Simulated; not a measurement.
# Ba4Ge2Se8, r2SCAN: a self-consistent calculation at fixed positions

Program: an electronic-structure code (development build), plane waves with its own PAW datasets. The cell is strained, with displaced atoms. It was generated, and needn't be a real material.

## Input

Lengths are in Å, energies in eV and positions fractional. Keys for the starting density, mixing and convergence are left out.

```yaml
crystal:
  lattice:
    - [6.877217, -0.096227, -0.030056]
    - [-0.097575, 6.970017, -0.018992]
    - [-2.993393, 0.018159, 8.470264]
  atoms:
    - { symbol: Ba, position: [0.315941, 0.270434, 0.07572] }
    - { symbol: Ba, position: [0.679695, 0.791817, 0.917603] }
    - { symbol: Ba, position: [0.213182, 0.214843, 0.550611] }
    - { symbol: Ba, position: [0.807454, 0.698785, 0.467823] }
    - { symbol: Ge, position: [0.802094, 0.274728, 0.71151] }
    - { symbol: Ge, position: [0.181775, 0.703348, 0.287838] }
    - { symbol: Se, position: [0.622951, 0.241131, 0.408437] }
    - { symbol: Se, position: [0.379655, 0.739648, 0.564957] }
    - { symbol: Se, position: [0.967155, 0.511986, 0.20235] }
    - { symbol: Se, position: [0.998803, 0.98585, 0.749084] }
    - { symbol: Se, position: [0.043917, 0.519842, 0.771755] }
    - { symbol: Se, position: [0.002207, 0.007094, 0.242987] }
    - { symbol: Se, position: [0.593452, 0.287566, 0.855114] }
    - { symbol: Se, position: [0.401494, 0.735711, 0.110569] }
kpoints:
  mp_grid: { grid: [3, 3, 2], shift: [0.0, 0.5, 0.5] }
magnetization:
  spin_polarized: false
scf:
  occupations: { method: fermi_dirac, width: 0.0236 }
  lower_state_search: "off"
hamiltonian:
  pseudopotentials: { kind: paw }
  xc: r2scan
basis:
  ecutwfc: 500
```

## Result

- Free energy: -76307.4452 eV per cell, -5450.5318 eV per atom (its zero depends on the PAW datasets)
- Energy extrapolated to zero smearing: -76307.4452 eV per cell
- Valence electrons: 196
- k-points at the start of the run: 9
- Spin: not polarised

Electrons near each atom are the smooth valence density's integral over a sphere (radii in Å: Ba 1.40, Ge 1.40, Se 1.40). The spheres may overlap, only waves up to 11 Å⁻¹ are summed, and the values aren't ionic charges.

| Atom | Electrons |
|---|---|
| Ba 1 | 7.34 |
| Ba 2 | 7.35 |
| Ba 3 | 7.40 |
| Ba 4 | 7.37 |
| Ge 5 | 13.20 |
| Ge 6 | 13.68 |
| Se 7 | 15.03 |
| Se 8 | 15.09 |
| Se 9 | 15.61 |
| Se 10 | 15.13 |
| Se 11 | 15.17 |
| Se 12 | 15.14 |
| Se 13 | 15.20 |
| Se 14 | 15.08 |

Long-wave Fourier components of the smooth valence density, as its integral over the cell times exp(-iG·r), in electrons:

| h k l | d, Å | Re | Im |
|---|---|---|---|
| 0 0 1 | 8.457 | -6.36 | 1.73 |
| 0 1 0 | 6.968 | -10.1 | 3.19 |
| 1 0 0 | 6.472 | 19.9 | -1.20 |
| 1 0 -1 | 6.259 | 18.0 | 0.59 |
| 0 1 -1 | 5.393 | -29.6 | 1.11 |
| 0 1 1 | 5.363 | 18.3 | 2.30 |
| 1 -1 0 | 4.810 | -31.0 | -3.29 |
| 1 -1 -1 | 4.711 | 9.94 | 1.57 |
| 1 1 0 | 4.677 | 35.1 | 5.81 |
| 1 1 -1 | 4.604 | -13.7 | -0.78 |
| 1 0 1 | 4.464 | -20.3 | -2.20 |
| 1 0 -2 | 4.258 | -34.5 | 1.94 |
| 0 0 2 | 4.229 | -40.5 | -3.90 |
| 1 -1 1 | 3.798 | 4.80 | 5.31 |

This state isn't known to be the ground state.
